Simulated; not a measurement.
# LuPd2Ga2, a composed functional: a self-consistent calculation at fixed positions

Program: an electronic-structure code (development build), plane waves with its own PAW datasets. The cell is a known structure type with other elements put in, at an estimated volume. It was generated, and needn't be a real material.

## Input

Lengths are in Å, energies in eV and positions fractional. Keys for the starting density, mixing and convergence are left out.

```yaml
crystal:
  lattice:
    - [0.0, 4.146663, 0.0]
    - [4.146663, 0.0, 0.0]
    - [2.073332, 2.073332, -4.877519]
  atoms:
    - { symbol: Lu, position: [0.0, 0.0, 0.0] }
    - { symbol: Pd, position: [0.75, 0.25, 0.5] }
    - { symbol: Pd, position: [0.25, 0.75, 0.5] }
    - { symbol: Ga, position: [0.375, 0.375, 0.25] }
    - { symbol: Ga, position: [0.625, 0.625, 0.75] }
kpoints:
  mp_grid: { grid: [3, 3, 2], shift: [0, 0, 0] }
magnetization:
  spin_polarized: false
scf:
  occupations: { method: gaussian, width: 0.0121 }
hamiltonian:
  pseudopotentials: { kind: paw }
  xc: { preset: r2scan0, exx: 0.209 }
basis:
  ecutwfc: 500
```

## Result

The hybrid ran on the mesh above. Its free energy and density were then corrected to a 5×5×4 mesh, by adding the change that an r2SCAN run showed between the two meshes.

- Free energy: -36291.8455 eV per cell, -7258.3691 eV per atom (its zero depends on the PAW datasets)
- Valence electrons: 87
- k-points at the start of the run: 8
- Spin: not polarised

Electrons near each atom are the smooth valence density's integral over a sphere (radii in Å: Lu 1.40, Pd 1.40, Ga 1.40). The spheres may overlap, only waves up to 11 Å⁻¹ are summed, and the values aren't ionic charges.

| Atom | Electrons |
|---|---|
| Lu 1 | 22.76 |
| Pd 2 | 17.70 |
| Pd 3 | 17.70 |
| Ga 4 | 12.61 |
| Ga 5 | 12.61 |

Long-wave Fourier components of the smooth valence density, as its integral over the cell times exp(-iG·r), in electrons:

| h k l | d, Å | Re | Im |
|---|---|---|---|
| 0 0 1 | 4.878 | -9.22 | 0.00 |
| 0 1 0 | 3.816 | 4.84 | 0.00 |
| 0 1 1 | 3.816 | 4.84 | 0.00 |
| 1 0 0 | 3.816 | 4.84 | 0.00 |
| 1 0 1 | 3.816 | 4.84 | 0.00 |
| 1 1 1 | 2.932 | 11.9 | 0.00 |
| 1 -1 0 | 2.932 | 11.9 | 0.00 |
| 0 1 2 | 2.559 | 27.1 | 0.00 |
| 0 1 -1 | 2.559 | 27.2 | 0.00 |
| 1 0 2 | 2.559 | 27.1 | 0.00 |
| 1 0 -1 | 2.559 | 27.2 | 0.00 |
| 1 1 0 | 2.513 | 35.1 | 0.00 |
| 1 1 2 | 2.513 | 35.1 | 0.00 |
| 1 -1 1 | 2.513 | 35.1 | 0.00 |

This state isn't known to be the ground state.
